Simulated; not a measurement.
# SnZn2As2S6, a composed functional: a self-consistent calculation at fixed positions

Program: an electronic-structure code (development build), plane waves with its own PAW datasets. The cell is a known structure type with other elements put in, at an estimated volume. It was generated, and needn't be a real material.

## Input

Lengths are in Å, energies in eV and positions fractional. Keys for the starting density, mixing and convergence are left out.

```yaml
crystal:
  lattice:
    - [6.381124, 0.0, 0.0]
    - [-3.190562, 5.526215, 0.0]
    - [0.0, 0.0, 6.843468]
  atoms:
    - { symbol: Sn, position: [0.0, 0.0, 0.0] }
    - { symbol: Zn, position: [0.33333, 0.66667, 0.3823] }
    - { symbol: Zn, position: [0.66667, 0.33333, 0.6177] }
    - { symbol: As, position: [0.33333, 0.66667, 0.9266] }
    - { symbol: As, position: [0.66667, 0.33333, 0.0734] }
    - { symbol: S, position: [0.2051, 0.3346, 0.7684] }
    - { symbol: S, position: [0.6654, 0.8705, 0.7684] }
    - { symbol: S, position: [0.1295, 0.7949, 0.7684] }
    - { symbol: S, position: [0.7949, 0.6654, 0.2316] }
    - { symbol: S, position: [0.3346, 0.1295, 0.2316] }
    - { symbol: S, position: [0.8705, 0.2051, 0.2316] }
kpoints:
  mp_grid: { grid: [3, 3, 3], shift: [0.0, 0.0, 0.5] }
magnetization:
  spin_polarized: false
scf:
  occupations: { method: fermi_dirac }
  lower_state_search: "off"
hamiltonian:
  pseudopotentials: { kind: paw }
  xc: { exchange: r2scan, correlation: pbe }
basis:
  ecutwfc: 500
```

## Result

- Free energy: -27851.2028 eV per cell, -2531.9275 eV per atom (its zero depends on the PAW datasets)
- Energy extrapolated to zero smearing: -27851.1328 eV per cell
- Valence electrons: 104
- k-points at the start of the run: 8
- Spin: not polarised

Electrons near each atom are the smooth valence density's integral over a sphere (radii in Å: Sn 1.40, Zn 1.40, As 1.40, S 1.32). The spheres may overlap, only waves up to 11 Å⁻¹ are summed, and the values aren't ionic charges.

| Atom | Electrons |
|---|---|
| Sn 1 | 12.50 |
| Zn 2 | 10.65 |
| Zn 3 | 10.65 |
| As 4 | 14.56 |
| As 5 | 14.56 |
| S 6 | 5.51 |
| S 7 | 5.51 |
| S 8 | 5.51 |
| S 9 | 5.51 |
| S 10 | 5.51 |
| S 11 | 5.51 |

Long-wave Fourier components of the smooth valence density, as its integral over the cell times exp(-iG·r), in electrons:

| h k l | d, Å | Re | Im |
|---|---|---|---|
| 0 0 1 | 6.843 | 23.9 | 0.00 |
| 0 1 0 | 5.526 | -7.72 | 0.00 |
| 1 0 0 | 5.526 | -7.72 | 0.00 |
| 1 -1 0 | 5.526 | -7.72 | 0.00 |
| 0 1 1 | 4.299 | 2.93 | 0.00 |
| 0 1 -1 | 4.299 | 11.5 | 0.00 |
| 1 0 1 | 4.299 | 11.5 | 0.00 |
| 1 0 -1 | 4.299 | 2.93 | 0.00 |
| 1 -1 1 | 4.299 | 2.93 | 0.00 |
| 1 -1 -1 | 4.299 | 11.5 | 0.00 |
| 0 0 2 | 3.422 | 4.93 | 0.00 |
| 1 1 0 | 3.191 | 40.2 | 0.00 |
| 1 -2 0 | 3.191 | 40.2 | 0.00 |
| 2 -1 0 | 3.191 | 40.2 | 0.00 |

This state isn't known to be the ground state.
